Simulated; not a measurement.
# MnN2TeO6, r2SCAN: a self-consistent calculation at fixed positions

Program: an electronic-structure code (development build), plane waves with its own PAW datasets. The cell is a known structure type with other elements put in, at an estimated volume. It was generated, and needn't be a real material.

## Input

Lengths are in Å, energies in eV and positions fractional. Keys for the starting density, mixing and convergence are left out.

```yaml
crystal:
  lattice:
    - [2.531504, 1.461562, 4.13257]
    - [-2.531504, 1.461562, 4.13257]
    - [0.0, -2.923132, 4.13257]
  atoms:
    - { symbol: Mn, position: [0.0, 0.0, 0.0] }
    - { symbol: "N", position: [0.25004, 0.25004, 0.25004] }
    - { symbol: "N", position: [0.74996, 0.74996, 0.74996] }
    - { symbol: Te, position: [0.5, 0.5, 0.5] }
    - { symbol: O, position: [0.7347, 0.7347, 0.2654] }
    - { symbol: O, position: [0.2654, 0.7347, 0.7347] }
    - { symbol: O, position: [0.7347, 0.2654, 0.7347] }
    - { symbol: O, position: [0.7346, 0.2653, 0.2653] }
    - { symbol: O, position: [0.2653, 0.2653, 0.7346] }
    - { symbol: O, position: [0.2653, 0.7346, 0.2653] }
kpoints:
  mp_grid: { grid: [4, 4, 4], shift: [0.0, 0.0, 0.0] }
magnetization:
  spin_polarized: false
scf:
  occupations: { method: cold, width: 0.0108 }
  lower_state_search: "off"
hamiltonian:
  pseudopotentials: { kind: paw }
  xc: r2scan
basis:
  ecutwfc: 500
```

## Result

- Free energy: -15049.1646 eV per cell, -1504.9165 eV per atom (its zero depends on the PAW datasets)
- Energy extrapolated to zero smearing: -15049.1649 eV per cell
- Valence electrons: 77
- k-points at the start of the run: 13
- Spin: not polarised

Electrons near each atom are the smooth valence density's integral over a sphere (radii in Å: Mn 1.40, N 1.02, Te 1.40, O 0.95). The spheres may overlap, only waves up to 11 Å⁻¹ are summed, and the values aren't ionic charges.

| Atom | Electrons |
|---|---|
| Mn 1 | 15.67 |
| N 2 | 4.03 |
| N 3 | 4.03 |
| Te 4 | 19.04 |
| O 5 | 5.94 |
| O 6 | 5.94 |
| O 7 | 5.94 |
| O 8 | 5.94 |
| O 9 | 5.94 |
| O 10 | 5.94 |

Long-wave Fourier components of the smooth valence density, as its integral over the cell times exp(-iG·r), in electrons:

| h k l | d, Å | Re | Im |
|---|---|---|---|
| 0 1 0 | 4.134 | -2.47 | 0.00 |
| 1 0 0 | 4.134 | -2.47 | 0.00 |
| 0 0 1 | 4.134 | -2.47 | 0.00 |
| 1 1 1 | 4.133 | -2.43 | 0.00 |
| 0 1 1 | 3.580 | 24.4 | 0.00 |
| 1 1 0 | 3.580 | 24.4 | 0.00 |
| 1 0 1 | 3.580 | 24.4 | 0.00 |
| 1 0 -1 | 2.531 | 14.5 | 0.00 |
| 1 -1 0 | 2.531 | 14.5 | 0.00 |
| 0 1 -1 | 2.531 | 14.5 | 0.00 |
| 1 2 1 | 2.531 | 14.5 | 0.00 |
| 2 1 1 | 2.531 | 14.5 | 0.00 |
| 1 1 2 | 2.531 | 14.5 | 0.00 |
| 1 1 -1 | 2.159 | 1.91 | 0.00 |

This state isn't known to be the ground state.
